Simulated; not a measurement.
# Ba2H2I2, PBE: a self-consistent calculation at fixed positions

Program: an electronic-structure code (development build), plane waves with its own PAW datasets. The cell is strained, with displaced atoms. It was generated, and needn't be a real material.

## Input

Lengths are in Å, energies in eV and positions fractional. Keys for the starting density, mixing and convergence are left out.

```yaml
crystal:
  lattice:
    - [4.892297, 0.025342, -0.012105]
    - [0.025342, 4.889818, -0.014772]
    - [-0.019725, -0.02407, 8.010182]
  atoms:
    - { symbol: Ba, position: [0.975032, 0.497051, 0.178618] }
    - { symbol: Ba, position: [0.508164, 0.018587, 0.805481] }
    - { symbol: H, position: [0.004307, 0.992037, 0.008609] }
    - { symbol: H, position: [0.508481, 0.495396, 0.997882] }
    - { symbol: I, position: [0.99413, 0.48864, 0.664737] }
    - { symbol: I, position: [0.521067, 0.994601, 0.321622] }
kpoints:
  mp_grid: { grid: [4, 4, 3], shift: [0.0, 0.0, 0.0] }
magnetization:
  spin_polarized: false
scf:
  occupations: { method: fermi_dirac }
  lower_state_search: "off"
hamiltonian:
  pseudopotentials: { kind: paw }
  xc: pbe
basis:
  ecutwfc: 420
```

## Result

- Free energy: -26963.8196 eV per cell, -4493.9699 eV per atom (its zero depends on the PAW datasets)
- Energy extrapolated to zero smearing: -26963.8196 eV per cell
- Valence electrons: 56
- k-points at the start of the run: 26
- Spin: not polarised

Electrons near each atom are the smooth valence density's integral over a sphere (radii in Å: Ba 1.40, H 0.66, I 1.40). The spheres may overlap, only waves up to 11 Å⁻¹ are summed, and the values aren't ionic charges.

| Atom | Electrons |
|---|---|
| Ba 1 | 7.31 |
| Ba 2 | 7.30 |
| H 3 | 0.61 |
| H 4 | 0.61 |
| I 5 | 15.13 |
| I 6 | 15.13 |

Long-wave Fourier components of the smooth valence density, as its integral over the cell times exp(-iG·r), in electrons:

| h k l | d, Å | Re | Im |
|---|---|---|---|
| 0 0 1 | 8.010 | -6.32 | -0.38 |
| 1 0 0 | 4.892 | 0.05 | 3.67 |
| 0 1 0 | 4.890 | -0.02 | -1.35 |
| 0 1 -1 | 4.185 | -1.26 | 12.7 |
| 1 0 -1 | 4.184 | -2.15 | -13.0 |
| 1 0 1 | 4.166 | 1.09 | 12.0 |
| 0 1 1 | 4.162 | 2.11 | -12.6 |
| 0 0 2 | 4.005 | -18.9 | -1.97 |
| 1 1 0 | 3.476 | -29.3 | -0.14 |
| 1 -1 0 | 3.441 | -29.1 | 1.26 |
| 1 1 -1 | 3.198 | 8.12 | -0.20 |
| 1 1 1 | 3.180 | 9.59 | 0.32 |
| 1 -1 1 | 3.162 | 9.79 | -1.29 |
| 1 -1 -1 | 3.160 | 7.73 | -1.50 |

This state isn't known to be the ground state.
